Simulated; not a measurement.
# Se4In2Zn, PBE: a self-consistent calculation at fixed positions

Program: an electronic-structure code (development build), plane waves with its own PAW datasets. The cell is strained, with displaced atoms. It was generated, and needn't be a real material.

## Input

Lengths are in Å, energies in eV and positions fractional. Keys for the starting density, mixing and convergence are left out.

```yaml
crystal:
  lattice:
    - [0.051522, 5.659117, 0.023776]
    - [5.60378, 0.051522, 0.061657]
    - [2.766005, 2.831547, -5.566369]
  atoms:
    - { symbol: Se, position: [0.33365, 0.477633, 0.709011] }
    - { symbol: Se, position: [0.584271, 0.039382, 0.281516] }
    - { symbol: Se, position: [0.909589, 0.868404, 0.761135] }
    - { symbol: Se, position: [0.168046, 0.699685, 0.202739] }
    - { symbol: In, position: [0.758341, 0.307037, 0.440377] }
    - { symbol: Zn, position: [0.981723, 0.027117, 0.990375] }
    - { symbol: In, position: [0.49064, 0.514318, 0.974229] }
kpoints:
  mp_grid: { grid: [4, 4, 3], shift: [0.0, 0.5, 0.5] }
magnetization:
  spin_polarized: false
scf:
  occupations: { method: fermi_dirac }
  lower_state_search: "off"
hamiltonian:
  pseudopotentials: { kind: paw }
  xc: pbe
basis:
  ecutwfc: 420
```

## Result

- Free energy: -36393.5454 eV per cell, -5199.0779 eV per atom (its zero depends on the PAW datasets)
- Energy extrapolated to zero smearing: -36393.5449 eV per cell
- Valence electrons: 102
- k-points at the start of the run: 24
- Spin: not polarised

Electrons near each atom are the smooth valence density's integral over a sphere (radii in Å: Se 1.40, In 1.40, Zn 1.40). The spheres may overlap, only waves up to 11 Å⁻¹ are summed, and the values aren't ionic charges.

| Atom | Electrons |
|---|---|
| Se 1 | 15.05 |
| Se 2 | 15.03 |
| Se 3 | 15.10 |
| Se 4 | 15.18 |
| In 5 | 11.37 |
| Zn 6 | 11.56 |
| In 7 | 11.64 |

Long-wave Fourier components of the smooth valence density, as the integral over the cell of the density times exp(-iG·r), in electrons:

| h k l | d, Å | Re | Im |
|---|---|---|---|
| 0 0 1 | 5.608 | 9.92 | -1.10 |
| 1 0 0 | 5.068 | 0.10 | 1.34 |
| 0 1 0 | 5.056 | 1.07 | 7.47 |
| 1 0 1 | 5.035 | 9.69 | -1.47 |
| 0 1 1 | 4.968 | 1.00 | 1.24 |
| 1 1 1 | 4.018 | 6.57 | 7.98 |
| 1 -1 0 | 3.945 | 4.96 | 8.97 |
| 1 1 0 | 3.300 | 30.4 | 34.9 |
| 1 -1 1 | 3.242 | 15.1 | 46.2 |
| 1 1 2 | 3.233 | 24.6 | -38.5 |
| 1 -1 -1 | 3.212 | 27.0 | -41.6 |
| 0 1 -1 | 3.142 | 5.46 | 20.8 |
| 1 0 -1 | 3.131 | 3.63 | -14.9 |
| 1 0 2 | 3.108 | -17.0 | 7.58 |

This state isn't known to be the ground state.
